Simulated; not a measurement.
# O6Au6Sn2Mg2, PBE: a self-consistent calculation at fixed positions

Program: an electronic-structure code (development build), plane waves with its own PAW datasets. The cell is a stack of two films. It was generated, and needn't be a real material.

## Input

Lengths are in Å, energies in eV and positions fractional. Keys for the starting density, mixing and convergence are left out.

```yaml
crystal:
  lattice:
    - [5.67969, 0.00171, -0.045189]
    - [0.557829, 4.231827, 0.02856]
    - [-0.098745, 0.098581, 12.3672]
  atoms:
    - { symbol: O, position: [0.89433, 0.35042, 0.167013] }
    - { symbol: O, position: [0.395235, 0.85088, 0.397758] }
    - { symbol: O, position: [0.063599, 0.581357, 0.414519] }
    - { symbol: O, position: [0.73075, 0.263435, 0.380937] }
    - { symbol: O, position: [0.232343, 0.754002, 0.181824] }
    - { symbol: O, position: [0.559093, 0.085663, 0.150632] }
    - { symbol: Au, position: [0.801797, 0.084477, 0.043473] }
    - { symbol: Au, position: [0.981363, 0.984222, 0.287769] }
    - { symbol: Au, position: [0.480025, 0.491473, 0.277662] }
    - { symbol: Au, position: [0.312529, 0.086471, 0.061378] }
    - { symbol: Sn, position: [0.677456, 0.735357, 0.552637] }
    - { symbol: Sn, position: [0.178618, 0.235928, 0.786962] }
    - { symbol: Au, position: [0.674019, 0.231118, 0.666862] }
    - { symbol: Au, position: [0.177262, 0.731776, 0.903982] }
    - { symbol: Mg, position: [0.182601, 0.233961, 0.552886] }
    - { symbol: Mg, position: [0.67654, 0.736205, 0.784602] }
kpoints:
  mp_grid: { grid: [3, 4, 2], shift: [0.5, 0.5, 0.5] }
magnetization:
  spin_polarized: false
scf:
  occupations: { method: cold, width: 0.0613 }
  lower_state_search: "off"
hamiltonian:
  pseudopotentials: { kind: paw }
  xc: pbe
basis:
  ecutwfc: 420
```

## Result

- Free energy: -98177.4882 eV per cell, -6136.0930 eV per atom (its zero depends on the PAW datasets)
- Energy extrapolated to zero smearing: -98177.4865 eV per cell
- Valence electrons: 198
- k-points at the start of the run: 12
- Spin: not polarised

Electrons near each atom are the smooth valence density's integral over a sphere (radii in Å: O 0.95, Au 1.40, Sn 1.40, Mg 1.40). The spheres may overlap, only waves up to 11 Å⁻¹ are summed, and the values aren't ionic charges.

| Atom | Electrons |
|---|---|
| O 1 | 5.47 |
| O 2 | 5.39 |
| O 3 | 5.36 |
| O 4 | 5.48 |
| O 5 | 5.56 |
| O 6 | 5.78 |
| Au 7 | 18.00 |
| Au 8 | 17.71 |
| Au 9 | 17.79 |
| Au 10 | 18.29 |
| Sn 11 | 12.21 |
| Sn 12 | 12.28 |
| Au 13 | 18.07 |
| Au 14 | 17.92 |
| Mg 15 | 8.68 |
| Mg 16 | 8.97 |

Long-wave Fourier components of the smooth valence density, as its integral over the cell times exp(-iG·r), in electrons:

| h k l | d, Å | Re | Im |
|---|---|---|---|
| 0 0 1 | 12.365 | 11.3 | -17.3 |
| 0 0 2 | 6.182 | -12.7 | -7.89 |
| 1 0 0 | 5.630 | -1.75 | -0.15 |
| 1 0 -1 | 5.159 | 12.5 | -19.4 |
| 1 0 1 | 5.090 | 4.55 | -20.2 |
| 0 1 0 | 4.231 | 24.7 | -14.4 |
| 1 0 -2 | 4.200 | -19.0 | -22.4 |
| 1 0 2 | 4.126 | 28.5 | 10.4 |
| 0 0 3 | 4.122 | 12.7 | 0.55 |
| 0 1 1 | 4.023 | 23.9 | -7.94 |
| 0 1 -1 | 3.984 | 22.1 | 6.27 |
| 1 1 0 | 3.618 | 22.7 | 2.14 |
| 0 1 2 | 3.518 | -17.4 | -13.3 |
| 1 1 1 | 3.474 | 11.3 | -21.4 |

This state isn't known to be the ground state.
